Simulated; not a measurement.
# InNSc3, PBE: a self-consistent calculation at fixed positions

Program: an electronic-structure code (development build), plane waves with its own PAW datasets. The cell is strained, with displaced atoms. It was generated, and needn't be a real material.

## Input

Lengths are in Å, energies in eV and positions fractional. Keys for the starting density, mixing and convergence are left out.

```yaml
crystal:
  lattice:
    - [4.339537, -0.026877, 0.120657]
    - [-0.026877, 4.52827, 0.080434]
    - [0.120657, 0.080434, 4.488299]
  atoms:
    - { symbol: In, position: [0.003099, 0.011821, 0.984896] }
    - { symbol: "N", position: [0.537142, 0.49933, 0.47055] }
    - { symbol: Sc, position: [0.480712, 0.488706, 0.97672] }
    - { symbol: Sc, position: [0.990224, 0.475776, 0.49147] }
    - { symbol: Sc, position: [0.495971, 0.022441, 0.494794] }
kpoints:
  mp_grid: { grid: [4, 4, 4], shift: [0.5, 0.0, 0.0] }
magnetization:
  spin_polarized: false
scf:
  occupations: { method: fermi_dirac }
  lower_state_search: "off"
hamiltonian:
  pseudopotentials: { kind: paw }
  xc: pbe
basis:
  ecutwfc: 420
```

## Result

- Free energy: -12394.2984 eV per cell, -2478.8597 eV per atom (its zero depends on the PAW datasets)
- Energy extrapolated to zero smearing: -12394.2555 eV per cell
- Valence electrons: 51
- k-points at the start of the run: 32
- Spin: not polarised

Electrons near each atom are the smooth valence density's integral over a sphere (radii in Å: In 1.40, N 1.02, Sc 1.40). The spheres may overlap, only waves up to 11 Å⁻¹ are summed, and the values aren't ionic charges.

| Atom | Electrons |
|---|---|
| In 1 | 11.68 |
| N 2 | 4.95 |
| Sc 3 | 9.70 |
| Sc 4 | 9.90 |
| Sc 5 | 9.71 |

Long-wave Fourier components of the smooth valence density, as its integral over the cell times exp(-iG·r), in electrons:

| h k l | d, Å | Re | Im |
|---|---|---|---|
| 0 1 0 | 4.526 | -2.54 | -3.83 |
| 0 0 1 | 4.481 | -2.59 | 0.67 |
| 1 0 0 | 4.334 | -2.35 | 0.09 |
| 0 1 1 | 3.244 | 5.08 | 1.53 |
| 1 0 1 | 3.205 | 5.25 | -1.74 |
| 1 -1 0 | 3.152 | 4.92 | -0.62 |
| 0 1 -1 | 3.128 | 4.82 | 0.31 |
| 1 1 0 | 3.109 | 4.78 | -0.95 |
| 1 0 -1 | 3.033 | 4.37 | -2.26 |
| 1 1 1 | 2.635 | 19.9 | 3.04 |
| 1 -1 1 | 2.596 | 19.8 | 3.13 |
| 1 -1 -1 | 2.560 | 19.9 | 0.41 |
| 1 1 -1 | 2.481 | 19.1 | 0.32 |
| 0 2 0 | 2.263 | 22.0 | 0.00 |

This state isn't known to be the ground state.
